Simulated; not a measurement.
# Sr4Fe2F2O7, a composed functional: a self-consistent calculation at fixed positions

Program: an electronic-structure code (development build), plane waves with its own PAW datasets. The cell is a crystal's, with a point defect. It was generated, and needn't be a real material.

## Input

Lengths are in Å, energies in eV and positions fractional. Keys for the starting density, mixing and convergence are left out.

```yaml
crystal:
  lattice:
    - [3.844358, -0.035882, 0.051296]
    - [-0.035882, 3.812223, 0.035686]
    - [0.174788, 0.121599, 13.298766]
  atoms:
    - { symbol: Sr, position: [0.247058, 0.300276, 0.12982] }
    - { symbol: Sr, position: [0.741175, 0.784486, 0.873195] }
    - { symbol: Sr, position: [0.232082, 0.261028, 0.407364] }
    - { symbol: Sr, position: [0.761476, 0.730412, 0.609983] }
    - { symbol: Fe, position: [0.734129, 0.72864, 0.272098] }
    - { symbol: Fe, position: [0.24427, 0.240226, 0.732543] }
    - { symbol: F, position: [0.719293, 0.715473, 0.07555] }
    - { symbol: F, position: [0.221369, 0.267992, 0.936835] }
    - { symbol: O, position: [0.255651, 0.727732, 0.244688] }
    - { symbol: O, position: [0.746016, 0.262157, 0.250065] }
    - { symbol: O, position: [0.757749, 0.254926, 0.764684] }
    - { symbol: O, position: [0.222283, 0.760338, 0.755138] }
    - { symbol: O, position: [0.703769, 0.780094, 0.427136] }
    - { symbol: O, position: [0.205547, 0.27367, 0.586403] }
    - { symbol: O, position: [0.652699, 0.244153, 0.968864] }
kpoints:
  mp_grid: { grid: [5, 5, 2], shift: [0.0, 0.0, 0.5] }
magnetization:
  spin_polarized: false
scf:
  occupations: { method: cold, width: 0.0207 }
  lower_state_search: "off"
hamiltonian:
  pseudopotentials: { kind: paw }
  xc:
    exchange: { pbe: { weight: 1.0, kappa: 0.721, mu: 0.271 } }
    correlation: pbe
basis:
  ecutwfc: 420
```

## Result

- Free energy: -28907.9441 eV per cell, -1927.1963 eV per atom (its zero depends on the PAW datasets)
- Energy extrapolated to zero smearing: -28907.9439 eV per cell
- Valence electrons: 128
- k-points at the start of the run: 25
- Spin: not polarised

Electrons near each atom are the smooth valence density's integral over a sphere (radii in Å: Sr 1.40, Fe 1.40, F 0.96, O 0.95). The spheres may overlap, only waves up to 11 Å⁻¹ are summed, and the values aren't ionic charges.

| Atom | Electrons |
|---|---|
| Sr 1 | 8.18 |
| Sr 2 | 8.35 |
| Sr 3 | 8.09 |
| Sr 4 | 8.13 |
| Fe 5 | 16.35 |
| Fe 6 | 16.41 |
| F 7 | 6.68 |
| F 8 | 6.62 |
| O 9 | 5.70 |
| O 10 | 5.70 |
| O 11 | 5.70 |
| O 12 | 5.71 |
| O 13 | 5.59 |
| O 14 | 5.64 |
| O 15 | 5.51 |

Long-wave Fourier components of the smooth valence density, as its integral over the cell times exp(-iG·r), in electrons:

| h k l | d, Å | Re | Im |
|---|---|---|---|
| 0 0 1 | 13.293 | 2.95 | 1.84 |
| 0 0 2 | 6.647 | -27.0 | 2.30 |
| 0 0 3 | 4.431 | 8.46 | 1.84 |
| 1 0 0 | 3.843 | -2.19 | 4.47 |
| 0 1 0 | 3.811 | -5.18 | -4.99 |
| 1 0 1 | 3.718 | 14.5 | 8.58 |
| 0 1 1 | 3.682 | 19.2 | 0.10 |
| 1 0 -1 | 3.666 | -21.7 | -0.38 |
| 0 1 -1 | 3.645 | -21.5 | -10.2 |
| 1 0 2 | 3.366 | -10.6 | 0.89 |
| 0 1 2 | 3.333 | -2.10 | -0.56 |
| 0 0 4 | 3.323 | 18.1 | 3.50 |
| 1 0 -2 | 3.289 | 5.64 | 5.23 |
| 0 1 -2 | 3.280 | 3.48 | -9.38 |

This state isn't known to be the ground state.
